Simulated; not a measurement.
# Be8O9, PBE: a self-consistent calculation at fixed positions

Program: an electronic-structure code (development build), plane waves with its own PAW datasets. The cell is a slab in vacuum. It was generated, and needn't be a real material.

## Input

Lengths are in Å, energies in eV and positions fractional. Keys for the starting density, mixing and convergence are left out.

```yaml
crystal:
  lattice:
    - [8.11387597, 0.0, 0.0]
    - [-4.05693799, 7.02682271, 0.0]
    - [0.0, 0.0, 12.0]
  atoms:
    - { symbol: Be, position: [0.0, 0.333333333, 0.5] }
    - { symbol: Be, position: [0.0, 0.666666667, 0.5] }
    - { symbol: Be, position: [0.333333333, 0.0, 0.5] }
    - { symbol: Be, position: [0.333333333, 0.333333333, 0.5] }
    - { symbol: Be, position: [0.333333333, 0.666666667, 0.5] }
    - { symbol: Be, position: [0.666666667, 0.0, 0.5] }
    - { symbol: Be, position: [0.666666667, 0.333333333, 0.5] }
    - { symbol: Be, position: [0.666666667, 0.666666667, 0.5] }
    - { symbol: O, position: [0.112791878, 0.225583756, 0.5], spin: 0.3333 }
    - { symbol: O, position: [0.111111111, 0.555555556, 0.5] }
    - { symbol: O, position: [0.112791878, 0.887208122, 0.5], spin: 0.3333 }
    - { symbol: O, position: [0.444444444, 0.222222222, 0.5] }
    - { symbol: O, position: [0.444444444, 0.555555556, 0.5] }
    - { symbol: O, position: [0.444444444, 0.888888889, 0.5] }
    - { symbol: O, position: [0.777777778, 0.222222222, 0.5] }
    - { symbol: O, position: [0.777777778, 0.555555556, 0.5] }
    - { symbol: O, position: [0.774416244, 0.887208122, 0.5], spin: 0.3333 }
kpoints:
  mp_grid: { grid: [3, 3, 1], shift: [0.0, 0.0, 0.0] }
magnetization:
  spin_polarized: true
scf:
  occupations: { method: fermi_dirac }
hamiltonian:
  pseudopotentials: { kind: paw }
  xc: pbe
basis:
  ecutwfc: 420
total_charge: -1
```

## Result

- Free energy: -5867.6787 eV per cell, -345.1576 eV per atom (its zero depends on the PAW datasets)
- Energy extrapolated to zero smearing: -5867.6330 eV per cell
- Valence electrons: 71
- k-points at the start of the run: 3
- Spin: collinear
- Total spin moment of the cell: about 1.0 μB

Electrons near each atom are the smooth valence density's integral over a sphere (radii in Å: Be 1.31, O 0.95). The spheres may overlap, only waves up to 11 Å⁻¹ are summed, and the values aren't ionic charges. The spin moments are the program's own, from other spheres that don't overlap.

| Atom | Electrons | Spin moment, μB |
|---|---|---|
| Be 1 | 4.52 | 0.00 |
| Be 2 | 4.52 | 0.00 |
| Be 3 | 4.52 | 0.00 |
| Be 4 | 4.52 | 0.00 |
| Be 5 | 4.47 | 0.00 |
| Be 6 | 4.52 | 0.00 |
| Be 7 | 4.50 | 0.00 |
| Be 8 | 4.52 | 0.00 |
| O 9 | 5.70 | 0.22 |
| O 10 | 5.90 | 0.02 |
| O 11 | 5.70 | 0.22 |
| O 12 | 5.90 | 0.00 |
| O 13 | 5.90 | 0.02 |
| O 14 | 5.90 | 0.02 |
| O 15 | 5.90 | 0.00 |
| O 16 | 5.90 | 0.00 |
| O 17 | 5.70 | 0.22 |

Long-wave Fourier components of the smooth valence density, as its integral over the cell times exp(-iG·r), in electrons:

| h k l | d, Å | Re | Im |
|---|---|---|---|
| 0 0 1 | 12.000 | -68.7 | 0.00 |
| 0 1 0 | 7.027 | -1.43 | 0.09 |
| 1 0 0 | 7.027 | -1.43 | -0.09 |
| 1 -1 0 | 7.027 | -1.43 | 0.09 |
| 1 0 1 | 6.064 | 1.38 | 0.08 |
| 1 0 -1 | 6.064 | 1.38 | 0.08 |
| 0 1 1 | 6.064 | 1.38 | -0.08 |
| 0 1 -1 | 6.064 | 1.38 | -0.08 |
| 1 -1 1 | 6.064 | 1.38 | -0.08 |
| 1 -1 -1 | 6.064 | 1.38 | -0.08 |
| 0 0 2 | 6.000 | 62.6 | 0.00 |
| 0 1 2 | 4.563 | -1.23 | 0.07 |
| 0 1 -2 | 4.563 | -1.23 | 0.07 |
| 1 0 2 | 4.563 | -1.23 | -0.07 |

This state isn't known to be the ground state.
